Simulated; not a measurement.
# Li2Pr2Sb4, PBE +U: a self-consistent calculation at fixed positions

Program: an electronic-structure code (development build), plane waves with its own PAW datasets. The cell is a known structure type with other elements put in, at an estimated volume. It was generated, and needn't be a real material.

## Input

Lengths are in Å, energies in eV and positions fractional. Keys for the starting density, mixing and convergence are left out.

```yaml
crystal:
  lattice:
    - [0.0, 4.49662777, 6.36510053]
    - [-1.94710085, 3.37247355, 0.0]
    - [3.89420171, 2.24831933, -6.36510053]
  atoms:
    - { symbol: Li, position: [0.0, 0.0, 0.5] }
    - { symbol: Li, position: [0.5, 0.0, 0.0] }
    - { symbol: Pr, position: [0.0, 0.0, 0.0], spin: 2.0 }
    - { symbol: Pr, position: [0.5, 0.0, 0.5], spin: -2.0 }
    - { symbol: Sb, position: [0.028, 0.472, 0.236] }
    - { symbol: Sb, position: [0.528, 0.472, 0.736] }
    - { symbol: Sb, position: [0.472, 0.528, 0.264] }
    - { symbol: Sb, position: [0.972, 0.528, 0.764] }
kpoints:
  mp_grid: { grid: [3, 6, 3], shift: [0.5, 0.0, 0.0] }
magnetization:
  spin_polarized: true
scf:
  occupations: { method: fermi_dirac }
hamiltonian:
  pseudopotentials: { kind: paw }
  xc: pbe
  hubbard:
    projectors: all-electron-ortho-atomic
    sites: [{ species: Pr, l: f, u: 5.02, j: 0.69 }]
basis:
  ecutwfc: 420
```

## Result

- Free energy: -40208.5111 eV per cell, -5026.0639 eV per atom (its zero depends on the PAW datasets)
- Energy extrapolated to zero smearing: -40208.4415 eV per cell
- Valence electrons: 92
- k-points at the start of the run: 20
- Spin: collinear
- Total spin moment of the cell: about 0.0 μB

Electrons near each atom are the smooth valence density's integral over a sphere (radii in Å: Li 1.40, Pr 1.40, Sb 1.40). The spheres may overlap, only waves up to 11 Å⁻¹ are summed, and the values aren't ionic charges. The spin moments are the program's own, from other spheres that don't overlap.

| Atom | Electrons | Spin moment, μB |
|---|---|---|
| Li 1 | 2.65 | -0.01 |
| Li 2 | 2.65 | 0.01 |
| Pr 3 | 11.33 | 1.85 |
| Pr 4 | 11.33 | -1.85 |
| Sb 5 | 13.58 | -0.01 |
| Sb 6 | 13.58 | 0.01 |
| Sb 7 | 13.58 | 0.01 |
| Sb 8 | 13.58 | -0.01 |

Long-wave Fourier components of the smooth valence density, as its integral over the cell times exp(-iG·r), in electrons:

| h k l | d, Å | Re | Im |
|---|---|---|---|
| 1 0 -1 | 6.365 | 29.7 | 0.00 |
| 1 0 1 | 3.321 | 5.65 | 0.00 |
| 1 1 -1 | 3.321 | 5.63 | 0.00 |
| 1 1 1 | 3.321 | 5.63 | 0.00 |
| 2 0 -2 | 3.183 | -16.3 | 0.00 |
| 0 0 2 | 3.180 | -20.7 | 0.00 |
| 0 1 0 | 3.180 | -20.7 | 0.00 |
| 2 1 0 | 3.180 | -20.7 | 0.00 |
| 2 0 0 | 2.755 | 44.3 | 0.00 |
| 2 1 -2 | 2.755 | 44.1 | 0.00 |
| 0 1 2 | 2.755 | 44.1 | 0.00 |
| 1 0 -3 | 2.528 | -7.96 | 0.00 |
| 1 -1 -1 | 2.528 | -7.95 | 0.00 |
| 3 1 -1 | 2.528 | -7.95 | 0.00 |

This state isn't known to be the ground state. An open f shell has many self-consistent states, and a run often ends in a higher one.
